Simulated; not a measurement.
# F9Os6, PBE: a self-consistent calculation at fixed positions

Program: an electronic-structure code (development build), plane waves with its own PAW datasets. The cell is a known structure type with other elements put in, then strained and with its atoms displaced. It was generated, and needn't be a real material.

## Input

Lengths are in Å, energies in eV and positions fractional. Keys for the starting density, mixing and convergence are left out.

```yaml
crystal:
  lattice:
    - [0.039809, 3.221604, -0.001897]
    - [6.174696, -1.532894, 0.083212]
    - [1.239037, 0.021416, -7.798443]
  atoms:
    - { symbol: F, position: [0.08247, 0.283387, 0.698747] }
    - { symbol: F, position: [0.943572, 0.727061, 0.279317] }
    - { symbol: F, position: [0.440216, 0.980056, 0.013763] }
    - { symbol: Os, position: [0.883589, 0.921528, 0.800042] }
    - { symbol: Os, position: [0.076141, 0.05979, 0.187879] }
    - { symbol: F, position: [0.876037, 0.636481, 0.986201] }
    - { symbol: F, position: [0.171418, 0.331585, 0.015473] }
    - { symbol: Os, position: [0.609712, 0.272378, 0.49865] }
    - { symbol: Os, position: [0.368572, 0.735711, 0.480788] }
    - { symbol: F, position: [0.769057, 0.573288, 0.62846] }
    - { symbol: F, position: [0.194987, 0.380061, 0.374576] }
    - { symbol: Os, position: [0.744641, 0.380576, 0.873206] }
    - { symbol: Os, position: [0.314236, 0.613701, 0.166307] }
    - { symbol: F, position: [0.514261, 0.973827, 0.659482] }
    - { symbol: F, position: [0.496676, 0.074117, 0.330297] }
kpoints:
  mp_grid: { grid: [6, 3, 3], shift: [0.5, 0.5, 0.0] }
magnetization:
  spin_polarized: false
scf:
  occupations: { method: fermi_dirac }
  lower_state_search: "off"
hamiltonian:
  pseudopotentials: { kind: paw }
  xc: pbe
basis:
  ecutwfc: 420
```

## Result

- Free energy: -75532.8340 eV per cell, -5035.5223 eV per atom (its zero depends on the PAW datasets)
- Energy extrapolated to zero smearing: -75532.5811 eV per cell
- Valence electrons: 159
- k-points at the start of the run: 27
- Spin: not polarised

Electrons near each atom are the smooth valence density's integral over a sphere (radii in Å: F 0.96, Os 1.40). The spheres may overlap, only waves up to 11 Å⁻¹ are summed, and the values aren't ionic charges.

| Atom | Electrons |
|---|---|
| F 1 | 6.80 |
| F 2 | 6.95 |
| F 3 | 6.76 |
| Os 4 | 15.45 |
| Os 5 | 15.56 |
| F 6 | 6.87 |
| F 7 | 6.94 |
| Os 8 | 15.37 |
| Os 9 | 14.85 |
| F 10 | 6.77 |
| F 11 | 6.92 |
| Os 12 | 15.44 |
| Os 13 | 15.38 |
| F 14 | 7.03 |
| F 15 | 7.00 |

Long-wave Fourier components of the smooth valence density, as its integral over the cell times exp(-iG·r), in electrons:

| h k l | d, Å | Re | Im |
|---|---|---|---|
| 0 0 1 | 7.814 | -1.05 | -4.65 |
| 0 1 0 | 6.129 | -0.30 | -2.04 |
| 0 1 1 | 5.199 | 7.91 | 1.01 |
| 0 1 -1 | 4.518 | -6.80 | 0.88 |
| 0 0 2 | 3.907 | 0.48 | 0.21 |
| 0 1 2 | 3.533 | -8.78 | -7.61 |
| 1 0 0 | 3.134 | 0.50 | -1.31 |
| 0 1 -2 | 3.099 | -21.9 | -1.46 |
| 1 -1 0 | 3.097 | -6.97 | -1.40 |
| 0 2 0 | 3.065 | -0.75 | 2.15 |
| 0 2 1 | 3.004 | -7.94 | 4.21 |
| 1 0 1 | 2.948 | -9.57 | 2.65 |
| 1 -1 -1 | 2.914 | 5.80 | -0.52 |
| 1 0 -1 | 2.871 | 45.5 | -1.46 |

This state isn't known to be the ground state.
